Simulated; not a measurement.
# Li2Au2Sn2, PBE: a self-consistent calculation at fixed positions

Program: an electronic-structure code (development build), plane waves with its own PAW datasets. The cell is strained, with displaced atoms. It was generated, and needn't be a real material.

## Input

Lengths are in Å, energies in eV and positions fractional. Keys for the starting density, mixing and convergence are left out.

```yaml
crystal:
  lattice:
    - [2.319611, 4.095202, 0.017933]
    - [-2.413684, 4.149515, 0.018808]
    - [-0.00113, 0.027417, 6.104273]
  atoms:
    - { symbol: Li, position: [0.981568, 0.94186, 0.060473] }
    - { symbol: Li, position: [0.948064, 0.083711, 0.487072] }
    - { symbol: Au, position: [0.349123, 0.387055, 0.328037] }
    - { symbol: Au, position: [0.695427, 0.577952, 0.777876] }
    - { symbol: Sn, position: [0.696933, 0.75159, 0.213889] }
    - { symbol: Sn, position: [0.254004, 0.315304, 0.765024] }
kpoints:
  mp_grid: { grid: [5, 4, 3], shift: [0.0, 0.0, 0.5] }
magnetization:
  spin_polarized: false
scf:
  occupations: { method: fermi_dirac }
  lower_state_search: "off"
hamiltonian:
  pseudopotentials: { kind: paw }
  xc: pbe
basis:
  ecutwfc: 420
```

## Result

- Free energy: -38756.6740 eV per cell, -6459.4457 eV per atom (its zero depends on the PAW datasets)
- Energy extrapolated to zero smearing: -38756.6369 eV per cell
- Valence electrons: 72
- k-points at the start of the run: 31
- Spin: not polarised

Electrons near each atom are the smooth valence density's integral over a sphere (radii in Å: Li 1.40, Au 1.40, Sn 1.40). The spheres may overlap, only waves up to 11 Å⁻¹ are summed, and the values aren't ionic charges.

| Atom | Electrons |
|---|---|
| Li 1 | 2.97 |
| Li 2 | 2.74 |
| Au 3 | 17.90 |
| Au 4 | 18.06 |
| Sn 5 | 12.34 |
| Sn 6 | 12.50 |

Long-wave Fourier components of the smooth valence density, as its integral over the cell times exp(-iG·r), in electrons:

| h k l | d, Å | Re | Im |
|---|---|---|---|
| 0 0 1 | 6.104 | -1.35 | 0.79 |
| 0 1 0 | 4.145 | -24.0 | -2.14 |
| 1 1 0 | 4.121 | -18.2 | 1.78 |
| 1 0 0 | 4.064 | -12.7 | 2.32 |
| 0 1 1 | 3.437 | 6.12 | 0.88 |
| 1 1 1 | 3.430 | 15.1 | -8.89 |
| 0 1 -1 | 3.422 | -1.47 | 15.1 |
| 1 1 -1 | 3.402 | -20.6 | -5.81 |
| 1 0 1 | 3.389 | -1.88 | 11.9 |
| 1 0 -1 | 3.376 | 5.98 | 3.56 |
| 0 0 2 | 3.052 | -30.1 | 10.9 |
| 1 1 2 | 2.463 | 10.7 | 2.64 |
| 0 1 2 | 2.463 | 25.2 | -11.3 |
| 0 1 -2 | 2.452 | 8.58 | 9.05 |

This state isn't known to be the ground state.
